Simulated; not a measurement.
# La4Ge2Zn10, PBE: a self-consistent calculation at fixed positions

Program: an electronic-structure code (development build), plane waves with its own PAW datasets. The cell is a known structure type with other elements put in, then strained and with its atoms displaced. It was generated, and needn't be a real material.

## Input

Lengths are in Å, energies in eV and positions fractional. Keys for the starting density, mixing and convergence are left out.

```yaml
crystal:
  lattice:
    - [4.492575, 0.005732, 0.000459]
    - [2.235693, -8.018304, 0.023034]
    - [-0.000925, 0.024845, -8.796102]
  atoms:
    - { symbol: La, position: [0.813134, 0.431532, 0.748721] }
    - { symbol: La, position: [0.208406, 0.594424, 0.24823] }
    - { symbol: La, position: [0.994145, 0.00714, 0.011076] }
    - { symbol: La, position: [0.017624, 0.014379, 0.518339] }
    - { symbol: Ge, position: [0.423174, 0.113324, 0.751958] }
    - { symbol: Ge, position: [0.536399, 0.884526, 0.251654] }
    - { symbol: Zn, position: [0.196691, 0.633679, 0.900662] }
    - { symbol: Zn, position: [0.821408, 0.38011, 0.400247] }
    - { symbol: Zn, position: [0.841667, 0.342919, 0.097838] }
    - { symbol: Zn, position: [0.185536, 0.641266, 0.601104] }
    - { symbol: Zn, position: [0.354985, 0.313468, 0.002471] }
    - { symbol: Zn, position: [0.657528, 0.701413, 0.497751] }
    - { symbol: Zn, position: [0.687028, 0.680297, 0.017945] }
    - { symbol: Zn, position: [0.341175, 0.303133, 0.510933] }
    - { symbol: Zn, position: [0.601973, 0.787305, 0.757548] }
    - { symbol: Zn, position: [0.38438, 0.204538, 0.270471] }
kpoints:
  mp_grid: { grid: [4, 3, 2], shift: [0.5, 0.5, 0.0] }
magnetization:
  spin_polarized: false
scf:
  occupations: { method: gaussian, width: 0.2512 }
  lower_state_search: "off"
hamiltonian:
  pseudopotentials: { kind: paw }
  xc: pbe
basis:
  ecutwfc: 420
```

## Result

- Free energy: -66786.9913 eV per cell, -4174.1870 eV per atom (its zero depends on the PAW datasets)
- Energy extrapolated to zero smearing: -66786.8666 eV per cell
- Valence electrons: 192
- k-points at the start of the run: 12
- Spin: not polarised

Electrons near each atom are the smooth valence density's integral over a sphere (radii in Å: La 1.40, Ge 1.40, Zn 1.40). The spheres may overlap, only waves up to 11 Å⁻¹ are summed, and the values aren't ionic charges.

| Atom | Electrons |
|---|---|
| La 1 | 8.34 |
| La 2 | 8.32 |
| La 3 | 8.24 |
| La 4 | 8.21 |
| Ge 5 | 12.97 |
| Ge 6 | 12.99 |
| Zn 7 | 11.46 |
| Zn 8 | 11.42 |
| Zn 9 | 11.49 |
| Zn 10 | 11.43 |
| Zn 11 | 11.47 |
| Zn 12 | 11.51 |
| Zn 13 | 11.49 |
| Zn 14 | 11.54 |
| Zn 15 | 11.40 |
| Zn 16 | 11.43 |

Long-wave Fourier components of the smooth valence density, as its integral over the cell times exp(-iG·r), in electrons:

| h k l | d, Å | Re | Im |
|---|---|---|---|
| 0 0 1 | 8.796 | -0.72 | -0.15 |
| 0 1 0 | 8.021 | -17.5 | 0.28 |
| 0 1 -1 | 5.944 | 12.5 | 0.65 |
| 0 1 1 | 5.910 | -14.5 | -0.40 |
| 0 0 2 | 4.398 | 9.16 | -2.28 |
| 1 0 0 | 4.329 | -23.6 | -4.13 |
| 1 1 0 | 4.323 | -29.9 | -5.37 |
| 0 2 0 | 4.011 | -30.5 | -4.12 |
| 1 0 1 | 3.886 | 8.43 | 2.59 |
| 1 1 -1 | 3.883 | 9.53 | 1.63 |
| 1 0 -1 | 3.882 | -4.58 | 2.04 |
| 1 1 1 | 3.877 | -4.19 | 1.89 |
| 0 1 -2 | 3.866 | -22.1 | -1.35 |
| 0 1 2 | 3.847 | -21.0 | -3.76 |

This state isn't known to be the ground state.
